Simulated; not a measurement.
# H4O4Pb4Br4, PBE: a self-consistent calculation at fixed positions

Program: an electronic-structure code (development build), plane waves with its own PAW datasets. The cell matches entry 1521754 of the Crystallography Open Database, at 1.049 times its volume per atom.

## Input

Lengths are in Å, energies in eV and positions fractional. Keys for the starting density, mixing and convergence are left out.

```yaml
crystal:
  lattice:
    - [7.510221, 0.0, 0.0]
    - [0.0, 4.154223, 0.0]
    - [0.0, 0.0, 10.183232]
  atoms:
    - { symbol: H, position: [0.2985, 0.25, 0.3863] }
    - { symbol: H, position: [0.2015, 0.75, 0.8863] }
    - { symbol: H, position: [0.7985, 0.25, 0.1137] }
    - { symbol: H, position: [0.7015, 0.75, 0.6137] }
    - { symbol: O, position: [0.379, 0.25, 0.4617] }
    - { symbol: O, position: [0.121, 0.75, 0.9617] }
    - { symbol: O, position: [0.879, 0.25, 0.0383] }
    - { symbol: O, position: [0.621, 0.75, 0.5383] }
    - { symbol: Pb, position: [0.1941, 0.25, 0.0832] }
    - { symbol: Pb, position: [0.3059, 0.75, 0.5832] }
    - { symbol: Pb, position: [0.6941, 0.25, 0.4168] }
    - { symbol: Pb, position: [0.8059, 0.75, 0.9168] }
    - { symbol: Br, position: [0.0536, 0.75, 0.32] }
    - { symbol: Br, position: [0.4464, 0.25, 0.82] }
    - { symbol: Br, position: [0.5536, 0.75, 0.18] }
    - { symbol: Br, position: [0.9464, 0.25, 0.68] }
kpoints:
  mp_grid: { grid: [3, 4, 2], shift: [0.0, 0.5, 0.0] }
magnetization:
  spin_polarized: false
scf:
  occupations: { method: fermi_dirac }
  lower_state_search: "off"
hamiltonian:
  pseudopotentials: { kind: paw }
  xc: pbe
basis:
  ecutwfc: 420
```

## Result

- Free energy: -61098.6756 eV per cell, -3818.6672 eV per atom (its zero depends on the PAW datasets)
- Energy extrapolated to zero smearing: -61098.6756 eV per cell
- Valence electrons: 112
- k-points at the start of the run: 8
- Spin: not polarised

Electrons near each atom are the smooth valence density's integral over a sphere (radii in Å: H 0.66, O 0.95, Pb 1.40, Br 1.40). The spheres may overlap, only waves up to 11 Å⁻¹ are summed, and the values aren't ionic charges.

| Atom | Electrons |
|---|---|
| H 1 | 1.03 |
| H 2 | 1.03 |
| H 3 | 1.03 |
| H 4 | 1.03 |
| O 5 | 5.80 |
| O 6 | 5.80 |
| O 7 | 5.80 |
| O 8 | 5.80 |
| Pb 9 | 11.79 |
| Pb 10 | 11.79 |
| Pb 11 | 11.79 |
| Pb 12 | 11.79 |
| Br 13 | 6.04 |
| Br 14 | 6.04 |
| Br 15 | 6.04 |
| Br 16 | 6.04 |

Long-wave Fourier components of the smooth valence density, as its integral over the cell times exp(-iG·r), in electrons:

| h k l | d, Å | Re | Im |
|---|---|---|---|
| 1 0 1 | 6.044 | 21.2 | 0.00 |
| 1 0 -1 | 6.044 | 21.2 | 0.00 |
| 0 0 2 | 5.092 | 28.1 | 0.00 |
| 1 0 2 | 4.214 | -17.8 | 0.00 |
| 1 0 -2 | 4.214 | 17.8 | 0.00 |
| 0 1 1 | 3.846 | -9.79 | 0.00 |
| 0 1 -1 | 3.846 | 9.79 | 0.00 |
| 2 0 0 | 3.755 | -16.0 | 0.00 |
| 2 0 1 | 3.523 | -13.9 | 0.00 |
| 2 0 -1 | 3.523 | 13.9 | 0.00 |
| 1 1 1 | 3.424 | -14.6 | 0.00 |
| 1 1 -1 | 3.424 | -14.6 | 0.00 |
| 1 -1 1 | 3.424 | 14.6 | 0.00 |
| 1 -1 -1 | 3.424 | 14.6 | 0.00 |

This state isn't known to be the ground state.
